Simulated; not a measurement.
# SrNiCa2F11, PBE: a self-consistent calculation at fixed positions

Program: an electronic-structure code (development build), plane waves with its own PAW datasets. The cell is a known structure type with other elements put in, then strained and with its atoms displaced. It was generated, and needn't be a real material.

## Input

Lengths are in Å, energies in eV and positions fractional. Keys for the starting density, mixing and convergence are left out.

```yaml
crystal:
  lattice:
    - [4.745124, 3.505663, 0.003892]
    - [4.776955, -3.548591, -0.032982]
    - [3.62766, -0.054452, -7.346947]
  atoms:
    - { symbol: Sr, position: [0.998096, 0.006601, 0.00379] }
    - { symbol: Ni, position: [0.989939, 0.989299, 0.510807] }
    - { symbol: Ca, position: [0.493838, 0.505994, 0.769709] }
    - { symbol: Ca, position: [0.487537, 0.48649, 0.245588] }
    - { symbol: F, position: [0.489863, 0.502916, 0.499853] }
    - { symbol: F, position: [0.338215, 0.676912, 0.98864] }
    - { symbol: F, position: [0.706287, 0.313766, 0.992818] }
    - { symbol: F, position: [0.247114, 0.24483, 0.363648] }
    - { symbol: F, position: [0.764862, 0.756566, 0.641158] }
    - { symbol: F, position: [0.271932, 0.262354, 0.894733] }
    - { symbol: F, position: [0.736465, 0.726006, 0.104856] }
    - { symbol: F, position: [0.224115, 0.818907, 0.687203] }
    - { symbol: F, position: [0.172565, 0.777922, 0.320968] }
    - { symbol: F, position: [0.768651, 0.200032, 0.312418] }
    - { symbol: F, position: [0.811076, 0.233619, 0.680043] }
kpoints:
  mp_grid: { grid: [4, 4, 3], shift: [0.5, 0.0, 0.5] }
magnetization:
  spin_polarized: false
scf:
  occupations: { method: fermi_dirac, width: 0.0136 }
  lower_state_search: "off"
hamiltonian:
  pseudopotentials: { kind: paw }
  xc: pbe
basis:
  ecutwfc: 420
```

## Result

- Free energy: -21915.9188 eV per cell, -1461.0613 eV per atom (its zero depends on the PAW datasets)
- Energy extrapolated to zero smearing: -21915.9067 eV per cell
- Valence electrons: 125
- k-points at the start of the run: 24
- Spin: not polarised

Electrons near each atom are the smooth valence density's integral over a sphere (radii in Å: Sr 1.40, Ni 1.38, Ca 1.40, F 0.96). The spheres may overlap, only waves up to 11 Å⁻¹ are summed, and the values aren't ionic charges.

| Atom | Electrons |
|---|---|
| Sr 1 | 8.19 |
| Ni 2 | 16.94 |
| Ca 3 | 8.96 |
| Ca 4 | 8.98 |
| F 5 | 6.59 |
| F 6 | 6.67 |
| F 7 | 6.69 |
| F 8 | 6.61 |
| F 9 | 6.61 |
| F 10 | 6.70 |
| F 11 | 6.65 |
| F 12 | 6.59 |
| F 13 | 6.58 |
| F 14 | 6.60 |
| F 15 | 6.58 |

Long-wave Fourier components of the smooth valence density, as its integral over the cell times exp(-iG·r), in electrons:

| h k l | d, Å | Re | Im |
|---|---|---|---|
| 0 0 1 | 7.335 | -9.18 | 1.81 |
| 0 1 0 | 5.444 | 0.92 | -0.10 |
| 1 0 0 | 5.425 | 2.22 | 0.80 |
| 0 1 1 | 5.152 | -15.3 | -0.22 |
| 1 0 1 | 5.082 | -13.9 | 0.83 |
| 1 1 1 | 4.707 | -8.12 | -2.72 |
| 1 1 0 | 4.263 | 53.2 | 1.96 |
| 1 0 -1 | 3.881 | -11.8 | -0.18 |
| 0 1 -1 | 3.864 | -9.92 | -2.41 |
| 1 1 2 | 3.717 | 2.88 | -0.06 |
| 0 0 2 | 3.668 | 10.0 | 0.59 |
| 0 1 2 | 3.563 | 38.4 | -2.85 |
| 1 -1 0 | 3.527 | 34.0 | -0.36 |
| 1 0 2 | 3.522 | 40.0 | -3.04 |

This state isn't known to be the ground state.
